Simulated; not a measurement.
# Ir2, PBE +U with spin-orbit coupling: a self-consistent calculation at fixed positions

Program: an electronic-structure code (development build), plane waves with its own PAW datasets. The cell is strained, with displaced atoms. It was generated, and needn't be a real material.

## Input

Lengths are in Å, energies in eV and positions fractional. Keys for the starting density, mixing and convergence are left out.

```yaml
crystal:
  lattice:
    - [-1.931422, 3.899345, 2.048482]
    - [1.944785, 0.046828, 1.968188]
    - [1.98277, 1.970925, 0.008843]
  atoms:
    - { symbol: Ir, position: [0.992063, 0.04076, 0.989594] }
    - { symbol: Ir, position: [0.49618, 0.423106, 0.137466] }
kpoints:
  mp_grid: { grid: [4, 8, 8], shift: [0.5, 0.0, 0.0] }
magnetization:
  noncollinear: true
  spin_orbit: true
scf:
  occupations: { method: fermi_dirac }
hamiltonian:
  pseudopotentials: { kind: paw_fr }
  xc: pbe
  hubbard:
    projectors: all-electron-ortho-atomic
    sites: [{ species: Ir, l: d, u_eff: 1.02 }]
basis:
  ecutwfc: 420
```

## Result

- Free energy: -23932.3521 eV per cell, -11966.1761 eV per atom (its zero depends on the PAW datasets)
- Energy extrapolated to zero smearing: -23932.3110 eV per cell
- Valence electrons: 34
- k-points at the start of the run: 128
- Spin: spinor wavefunctions, with every site's spin moment under 0.01 μB

Electrons near each atom are the smooth valence density's integral over a sphere (radii in Å: Ir 1.40). The spheres may overlap, only waves up to 11 Å⁻¹ are summed, and the values aren't ionic charges.

| Atom | Electrons |
|---|---|
| Ir 1 | 16.04 |
| Ir 2 | 16.04 |

Eigenvalues of the Hubbard occupation matrices (spin and orbital together):

- Ir 1 5d: 0.71 0.71 0.73 0.73 0.74 0.74 0.86 0.86 0.88 0.88
- Ir 2 5d: 0.71 0.71 0.73 0.73 0.74 0.74 0.86 0.86 0.88 0.88

Long-wave Fourier components of the smooth valence density, as its integral over the cell times exp(-iG·r), in electrons:

| h k l | d, Å | Re | Im |
|---|---|---|---|
| 1 0 0 | 4.562 | -0.01 | 0.34 |
| 0 1 1 | 2.375 | 0.40 | 1.36 |
| 1 0 1 | 2.357 | 2.41 | 6.37 |
| 0 1 0 | 2.353 | 0.61 | -5.32 |
| 1 1 1 | 2.292 | 13.6 | -3.47 |
| 2 0 0 | 2.281 | 14.0 | 1.04 |
| 0 0 1 | 2.278 | 11.6 | -4.87 |
| 1 -1 0 | 2.220 | 12.5 | -0.96 |
| 1 1 0 | 1.983 | 10.3 | 1.57 |
| 1 -1 -1 | 1.960 | 10.3 | 3.45 |
| 2 0 1 | 1.948 | 8.99 | -3.03 |
| 2 1 1 | 1.827 | 0.24 | 1.11 |
| 1 0 -1 | 1.821 | 1.71 | -3.67 |
| 2 -1 0 | 1.764 | 0.13 | 3.34 |

This state isn't known to be the ground state.
